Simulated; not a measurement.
# O8Pd2Bi2, r2SCAN: a self-consistent calculation at fixed positions

Program: an electronic-structure code (development build), plane waves with its own PAW datasets. The cell is a known structure type with other elements put in, at an estimated volume. It was generated, and needn't be a real material.

## Input

Lengths are in Å, energies in eV and positions fractional. Keys for the starting density, mixing and convergence are left out.

```yaml
crystal:
  lattice:
    - [3.856042, 0.0, 0.0]
    - [1.928021, -7.490103, 0.0]
    - [0.0, 0.0, -5.558567]
  atoms:
    - { symbol: O, position: [0.188, 0.624, 0.515] }
    - { symbol: O, position: [0.812, 0.376, 0.015] }
    - { symbol: O, position: [0.812, 0.376, 0.485] }
    - { symbol: O, position: [0.188, 0.624, 0.985] }
    - { symbol: Pd, position: [0.0839, 0.8322, 0.75] }
    - { symbol: Pd, position: [0.9161, 0.1678, 0.25] }
    - { symbol: Bi, position: [0.312, 0.376, 0.75] }
    - { symbol: Bi, position: [0.688, 0.624, 0.25] }
    - { symbol: O, position: [0.591, 0.818, 0.75] }
    - { symbol: O, position: [0.409, 0.182, 0.25] }
    - { symbol: O, position: [0.0, 0.0, 0.0] }
    - { symbol: O, position: [0.0, 0.0, 0.5] }
kpoints:
  mp_grid: { grid: [5, 3, 3], shift: [0.0, 0.5, 0.0] }
magnetization:
  spin_polarized: false
scf:
  occupations: { method: fermi_dirac }
  lower_state_search: "off"
hamiltonian:
  pseudopotentials: { kind: paw }
  xc: r2scan
basis:
  ecutwfc: 500
```

## Result

- Free energy: -43326.8606 eV per cell, -3610.5717 eV per atom (its zero depends on the PAW datasets)
- Energy extrapolated to zero smearing: -43326.6556 eV per cell
- Valence electrons: 114
- k-points at the start of the run: 16
- Spin: not polarised

Electrons near each atom are the smooth valence density's integral over a sphere (radii in Å: O 0.95, Pd 1.40, Bi 1.40). The spheres may overlap, only waves up to 11 Å⁻¹ are summed, and the values aren't ionic charges.

| Atom | Electrons |
|---|---|
| O 1 | 5.66 |
| O 2 | 5.66 |
| O 3 | 5.66 |
| O 4 | 5.66 |
| Pd 5 | 18.13 |
| Pd 6 | 18.13 |
| Bi 7 | 12.56 |
| Bi 8 | 12.56 |
| O 9 | 5.63 |
| O 10 | 5.63 |
| O 11 | 5.68 |
| O 12 | 5.68 |

Long-wave Fourier components of the smooth valence density, as its integral over the cell times exp(-iG·r), in electrons:

| h k l | d, Å | Re | Im |
|---|---|---|---|
| 0 1 0 | 7.490 | -2.41 | 0.00 |
| 0 1 1 | 4.464 | -20.8 | 0.00 |
| 0 1 -1 | 4.464 | 20.8 | 0.00 |
| 0 2 0 | 3.745 | -9.55 | 0.00 |
| 1 0 0 | 3.734 | 24.4 | 0.00 |
| 1 1 0 | 3.734 | 24.4 | 0.00 |
| 0 2 1 | 3.106 | -41.2 | 0.00 |
| 0 2 -1 | 3.106 | 41.2 | 0.00 |
| 1 0 1 | 3.100 | 23.3 | 0.00 |
| 1 0 -1 | 3.100 | -23.3 | 0.00 |
| 1 1 1 | 3.100 | -23.3 | 0.00 |
| 1 1 -1 | 3.100 | 23.3 | 0.00 |
| 1 2 0 | 3.052 | 8.01 | 0.00 |
| 1 -1 0 | 3.052 | 8.01 | 0.00 |

This state isn't known to be the ground state.
